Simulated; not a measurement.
# Ga2H2I2, RPBE with spin-orbit coupling: a self-consistent calculation at fixed positions

Program: an electronic-structure code (development build), plane waves with its own PAW datasets. The cell is a known structure type with other elements put in, at an estimated volume, with no exact symmetry. It was generated, and needn't be a real material.

## Input

Lengths are in Å, energies in eV and positions fractional. Keys for the starting density, mixing and convergence are left out.

```yaml
crystal:
  lattice:
    - [4.32208439, 0.0009866, -0.00225879]
    - [0.0009866, 4.32426029, 0.02527109]
    - [-0.00367977, 0.04117749, 7.01216782]
  atoms:
    - { symbol: Ga, position: [0.027511, 0.494001, 0.183398] }
    - { symbol: Ga, position: [0.466414, 0.996532, 0.817292] }
    - { symbol: H, position: [0.030529, 0.984523, 0.964937] }
    - { symbol: H, position: [0.507593, 0.467308, 0.018526] }
    - { symbol: I, position: [0.941027, 0.554343, 0.67694] }
    - { symbol: I, position: [0.449636, 0.054428, 0.3394] }
kpoints:
  mp_grid: { grid: [4, 4, 3], shift: [0.5, 0.5, 0.5] }
magnetization:
  noncollinear: true
  spin_orbit: true
scf:
  occupations: { method: fermi_dirac }
hamiltonian:
  pseudopotentials: { kind: paw_fr }
  xc: rpbe
basis:
  ecutwfc: 420
```

## Result

- Free energy: -22656.9333 eV per cell, -3776.1556 eV per atom (its zero depends on the PAW datasets)
- Energy extrapolated to zero smearing: -22656.8720 eV per cell
- Valence electrons: 62
- k-points at the start of the run: 24
- Spin: spinor wavefunctions, with every site's spin moment under 0.01 μB

Electrons near each atom are the smooth valence density's integral over a sphere (radii in Å: Ga 1.40, H 0.66, I 1.40). The spheres may overlap, only waves up to 11 Å⁻¹ are summed, and the values aren't ionic charges.

| Atom | Electrons |
|---|---|
| Ga 1 | 11.53 |
| Ga 2 | 11.52 |
| H 3 | 0.53 |
| H 4 | 0.53 |
| I 5 | 15.05 |
| I 6 | 15.06 |

Long-wave Fourier components of the smooth valence density, as its integral over the cell times exp(-iG·r), in electrons:

| h k l | d, Å | Re | Im |
|---|---|---|---|
| 0 0 1 | 7.012 | -3.28 | 0.83 |
| 0 1 0 | 4.324 | 0.00 | -0.26 |
| 1 0 0 | 4.322 | -0.17 | -3.49 |
| 0 1 1 | 3.700 | -8.45 | -0.85 |
| 1 0 -1 | 3.681 | 7.63 | -3.49 |
| 1 0 1 | 3.678 | -5.49 | 0.24 |
| 0 1 -1 | 3.661 | 6.45 | 1.21 |
| 0 0 2 | 3.506 | -23.3 | 1.42 |
| 1 1 0 | 3.058 | -37.0 | -0.88 |
| 1 -1 0 | 3.056 | -32.3 | -13.2 |
| 1 -1 -1 | 2.811 | -2.33 | 5.63 |
| 1 1 1 | 2.811 | 6.94 | -0.56 |
| 1 1 -1 | 2.795 | 0.17 | -0.08 |
| 1 -1 1 | 2.792 | 5.25 | 5.49 |

This state isn't known to be the ground state.
